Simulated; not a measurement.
# Si4Dy4Co2, a composed functional: a self-consistent calculation at fixed positions

Program: an electronic-structure code (development build), plane waves with its own PAW datasets. The cell is a known structure type with other elements put in, at an estimated volume. It was generated, and needn't be a real material.

## Input

Lengths are in Å, energies in eV and positions fractional. Keys for the starting density, mixing and convergence are left out.

```yaml
crystal:
  lattice:
    - [0.0, 4.07997398, 0.0]
    - [5.17642981, -2.03998749, 0.0]
    - [-0.37221673, 2.03998749, -8.63146822]
  atoms:
    - { symbol: Si, position: [0.3495, 0.2641, 0.5651] }
    - { symbol: Si, position: [0.6505, 0.7359, 0.4349] }
    - { symbol: Dy, position: [0.18848, 0.27187, 0.89491] }
    - { symbol: Dy, position: [0.81152, 0.72813, 0.10509] }
    - { symbol: Dy, position: [0.99928, 0.67198, 0.67342] }
    - { symbol: Dy, position: [0.00072, 0.32802, 0.32658] }
    - { symbol: Co, position: [0.2726, 0.9222, 0.377] }
    - { symbol: Co, position: [0.7274, 0.0778, 0.623] }
    - { symbol: Si, position: [0.497, 0.8693, 0.8753] }
    - { symbol: Si, position: [0.503, 0.1307, 0.1247] }
kpoints:
  mp_grid: { grid: [5, 4, 2], shift: [0.0, 0.5, 0.0] }
magnetization:
  spin_polarized: false
scf:
  occupations: { method: fermi_dirac }
  lower_state_search: standard
hamiltonian:
  pseudopotentials: { kind: paw }
  xc: { exchange: r2scan, correlation: pbe }
basis:
  ecutwfc: 500
```

## Result

- Free energy: -55272.6528 eV per cell, -5527.2653 eV per atom (its zero depends on the PAW datasets)
- Energy extrapolated to zero smearing: -55272.0988 eV per cell
- Valence electrons: 130
- k-points at the start of the run: 20
- Spin: not polarised

Electrons near each atom are the smooth valence density's integral over a sphere (radii in Å: Si 1.40, Dy 1.40, Co 1.39). The spheres may overlap, only waves up to 11 Å⁻¹ are summed, and the values aren't ionic charges.

| Atom | Electrons |
|---|---|
| Si 1 | 3.67 |
| Si 2 | 3.67 |
| Dy 3 | 17.91 |
| Dy 4 | 17.91 |
| Dy 5 | 17.91 |
| Dy 6 | 17.91 |
| Co 7 | 16.98 |
| Co 8 | 16.98 |
| Si 9 | 3.58 |
| Si 10 | 3.58 |

Long-wave Fourier components of the smooth valence density, as its integral over the cell times exp(-iG·r), in electrons:

| h k l | d, Å | Re | Im |
|---|---|---|---|
| 0 0 1 | 8.632 | -12.7 | 0.00 |
| 0 1 0 | 5.172 | 10.1 | 0.00 |
| 0 1 -1 | 4.523 | -16.0 | 0.00 |
| 0 1 1 | 4.354 | -8.86 | 0.00 |
| 0 0 2 | 4.316 | -6.35 | 0.00 |
| 1 -1 1 | 3.719 | 30.1 | 0.00 |
| 1 0 0 | 3.719 | 30.1 | 0.00 |
| 1 0 1 | 3.695 | -4.34 | 0.00 |
| 1 -1 0 | 3.695 | -4.34 | 0.00 |
| 0 1 -2 | 3.386 | -22.0 | 0.00 |
| 0 1 2 | 3.245 | 34.9 | 0.00 |
| 1 -1 2 | 3.192 | 0.10 | 0.00 |
| 1 0 -1 | 3.192 | 0.10 | 0.00 |
| 1 0 2 | 3.146 | 34.3 | 0.00 |

This state isn't known to be the ground state.
